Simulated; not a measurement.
# Ce4Sb4Au4, a composed functional: a self-consistent calculation at fixed positions

Program: an electronic-structure code (development build), plane waves with its own PAW datasets. The cell matches entry 4123311 of the Crystallography Open Database, at 0.991 times its volume per atom.

## Input

Lengths are in Å, energies in eV and positions fractional. Keys for the starting density, mixing and convergence are left out.

```yaml
crystal:
  lattice:
    - [4.59931, 0.0, 0.0]
    - [-2.29965, 3.983122, 0.0]
    - [0.0, 0.0, 16.58173]
  atoms:
    - { symbol: Ce, position: [0.0, 0.0, 0.0] }
    - { symbol: Ce, position: [0.0, 0.0, 0.5] }
    - { symbol: Sb, position: [0.33333, 0.66667, 0.11244] }
    - { symbol: Sb, position: [0.66667, 0.33333, 0.61244] }
    - { symbol: Sb, position: [0.33333, 0.66667, 0.38756] }
    - { symbol: Sb, position: [0.66667, 0.33333, 0.88756] }
    - { symbol: Au, position: [0.66667, 0.33333, 0.15846] }
    - { symbol: Au, position: [0.33333, 0.66667, 0.65846] }
    - { symbol: Au, position: [0.66667, 0.33333, 0.34154] }
    - { symbol: Au, position: [0.33333, 0.66667, 0.84154] }
    - { symbol: Ce, position: [0.0, 0.0, 0.25] }
    - { symbol: Ce, position: [0.0, 0.0, 0.75] }
kpoints:
  mp_grid: { grid: [5, 5, 1], shift: [0.0, 0.0, 0.5] }
magnetization:
  spin_polarized: false
scf:
  occupations: { method: fermi_dirac, width: 0.0951 }
  lower_state_search: standard
hamiltonian:
  pseudopotentials: { kind: paw }
  xc: { exchange: r2scan, correlation: pbesol }
basis:
  ecutwfc: 500
```

## Result

- Free energy: -105154.0687 eV per cell, -8762.8391 eV per atom (its zero depends on the PAW datasets)
- Energy extrapolated to zero smearing: -105153.6444 eV per cell
- Valence electrons: 184
- k-points at the start of the run: 5
- Spin: not polarised

Electrons near each atom are the smooth valence density's integral over a sphere (radii in Å: Ce 1.40, Sb 1.40, Au 1.40). The spheres may overlap, only waves up to 11 Å⁻¹ are summed, and the values aren't ionic charges.

| Atom | Electrons |
|---|---|
| Ce 1 | 9.28 |
| Ce 2 | 9.28 |
| Sb 3 | 13.28 |
| Sb 4 | 13.28 |
| Sb 5 | 13.28 |
| Sb 6 | 13.28 |
| Au 7 | 18.01 |
| Au 8 | 18.01 |
| Au 9 | 18.01 |
| Au 10 | 18.01 |
| Ce 11 | 9.31 |
| Ce 12 | 9.31 |

Long-wave Fourier components of the smooth valence density, as its integral over the cell times exp(-iG·r), in electrons:

| h k l | d, Å | Re | Im |
|---|---|---|---|
| 0 0 2 | 8.291 | -20.4 | 0.00 |
| 0 0 4 | 4.145 | -53.2 | 0.00 |
| 0 1 0 | 3.983 | -23.9 | 0.00 |
| 1 0 0 | 3.983 | -23.9 | 0.00 |
| 1 -1 0 | 3.983 | -23.9 | 0.00 |
| 0 1 1 | 3.873 | -17.0 | 0.00 |
| 0 1 -1 | 3.873 | 17.0 | 0.00 |
| 1 0 1 | 3.873 | 17.0 | 0.00 |
| 1 0 -1 | 3.873 | -17.0 | 0.00 |
| 1 -1 1 | 3.873 | -17.0 | 0.00 |
| 1 -1 -1 | 3.873 | 17.0 | 0.00 |
| 0 1 2 | 3.590 | 7.73 | 0.00 |
| 0 1 -2 | 3.590 | 7.73 | 0.00 |
| 1 0 2 | 3.590 | 7.73 | 0.00 |

This state isn't known to be the ground state.
